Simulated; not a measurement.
# Ge2Ho2I2, CAM-B3LYP: a self-consistent calculation at fixed positions

Program: an electronic-structure code (development build), plane waves with its own PAW datasets. The cell is a known structure type with other elements put in, at an estimated volume. It was generated, and needn't be a real material.

## Input

Lengths are in Å, energies in eV and positions fractional. Keys for the starting density, mixing and convergence are left out.

```yaml
crystal:
  lattice:
    - [4.541061, 0.0, 0.0]
    - [0.0, 4.541061, 0.0]
    - [0.0, 0.0, 8.547147]
  atoms:
    - { symbol: Ge, position: [0.25, 0.25, 0.253] }
    - { symbol: Ge, position: [0.75, 0.75, 0.747] }
    - { symbol: Ho, position: [0.25, 0.25, 0.658] }
    - { symbol: Ho, position: [0.75, 0.75, 0.342] }
    - { symbol: I, position: [0.75, 0.25, 0.0] }
    - { symbol: I, position: [0.25, 0.75, 0.0] }
kpoints:
  mp_grid: { grid: [3, 3, 1], shift: [0, 0, 0] }
magnetization:
  spin_polarized: false
scf:
  occupations: { method: gaussian, width: 0.1631 }
hamiltonian:
  pseudopotentials: { kind: paw }
  xc: cam_b3lyp
basis:
  ecutwfc: 420
```

## Result

The hybrid ran on the mesh above. Its free energy and density were then corrected to a 4×4×2 mesh, by adding the change that a BLYP run showed between the two meshes.

- Free energy: -46360.1207 eV per cell, -7726.6868 eV per atom (its zero depends on the PAW datasets)
- Valence electrons: 104
- Spin: not polarised

Electrons near each atom are the smooth valence density's integral over a sphere (radii in Å: Ge 1.40, Ho 1.40, I 1.40). The spheres may overlap, only waves up to 11 Å⁻¹ are summed, and the values aren't ionic charges.

| Atom | Electrons |
|---|---|
| Ge 1 | 12.67 |
| Ge 2 | 12.67 |
| Ho 3 | 18.63 |
| Ho 4 | 18.63 |
| I 5 | 15.26 |
| I 6 | 15.26 |

Long-wave Fourier components of the smooth valence density, as its integral over the cell times exp(-iG·r), in electrons:

| h k l | d, Å | Re | Im |
|---|---|---|---|
| 0 0 1 | 8.547 | 9.79 | 0.00 |
| 0 1 0 | 4.541 | -0.03 | 0.00 |
| 0 0 2 | 4.274 | -10.0 | 0.00 |
| 0 1 1 | 4.010 | 4.24 | 0.00 |
| 0 1 -1 | 4.010 | -4.17 | 0.00 |
| 1 0 1 | 4.010 | 4.12 | 0.00 |
| 1 0 -1 | 4.010 | -4.11 | 0.00 |
| 1 1 0 | 3.211 | -26.5 | 0.00 |
| 1 -1 0 | 3.211 | 26.5 | 0.00 |
| 0 1 2 | 3.112 | -24.5 | 0.00 |
| 0 1 -2 | 3.112 | 24.4 | 0.00 |
| 1 0 2 | 3.112 | -24.3 | 0.00 |
| 1 0 -2 | 3.112 | 24.3 | 0.00 |
| 1 1 1 | 3.006 | 35.5 | 0.00 |

This state isn't known to be the ground state.
